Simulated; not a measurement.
# PrSe, PBE: a self-consistent calculation at fixed positions

Program: an electronic-structure code (development build), plane waves with its own PAW datasets. The cell is a known structure type with other elements put in, at an estimated volume. It was generated, and needn't be a real material.

## Input

Lengths are in Å, energies in eV and positions fractional. Keys for the starting density, mixing and convergence are left out.

```yaml
crystal:
  lattice:
    - [0.0, 3.025245, 3.025245]
    - [3.025245, 0.0, 3.025245]
    - [3.025245, 3.025245, 0.0]
  atoms:
    - { symbol: Pr, position: [0.0, 0.0, 0.0] }
    - { symbol: Se, position: [0.5, 0.5, 0.5] }
kpoints:
  mp_grid: { grid: [5, 5, 5], shift: [0.0, 0.0, 0.0] }
magnetization:
  spin_polarized: false
scf:
  occupations: { method: cold, width: 0.0305 }
  lower_state_search: "off"
hamiltonian:
  pseudopotentials: { kind: paw }
  xc: pbe
basis:
  ecutwfc: 420
```

## Result

- Free energy: -12406.6484 eV per cell, -6203.3242 eV per atom (its zero depends on the PAW datasets)
- Energy extrapolated to zero smearing: -12406.6481 eV per cell
- Valence electrons: 29
- k-points at the start of the run: 10
- Spin: not polarised

Electrons near each atom are the smooth valence density's integral over a sphere (radii in Å: Pr 1.40, Se 1.40). The spheres may overlap, only waves up to 11 Å⁻¹ are summed, and the values aren't ionic charges.

| Atom | Electrons |
|---|---|
| Pr 1 | 10.40 |
| Se 2 | 15.13 |

Long-wave Fourier components of the smooth valence density, as its integral over the cell times exp(-iG·r), in electrons:

| h k l | d, Å | Re | Im |
|---|---|---|---|
| 0 0 1 | 3.493 | -5.16 | 0.00 |
| 0 1 0 | 3.493 | -5.16 | 0.00 |
| 1 0 0 | 3.493 | -5.16 | 0.00 |
| 1 1 1 | 3.493 | -5.16 | 0.00 |
| 0 1 1 | 3.025 | 16.6 | 0.00 |
| 1 0 1 | 3.025 | 16.6 | 0.00 |
| 1 1 0 | 3.025 | 16.6 | 0.00 |
| 0 1 -1 | 2.139 | 11.3 | 0.00 |
| 1 0 -1 | 2.139 | 11.3 | 0.00 |
| 1 1 2 | 2.139 | 11.3 | 0.00 |
| 1 2 1 | 2.139 | 11.3 | 0.00 |
| 1 -1 0 | 2.139 | 11.3 | 0.00 |
| 2 1 1 | 2.139 | 11.3 | 0.00 |
| 0 1 2 | 1.824 | -5.20 | 0.00 |

This state isn't known to be the ground state.
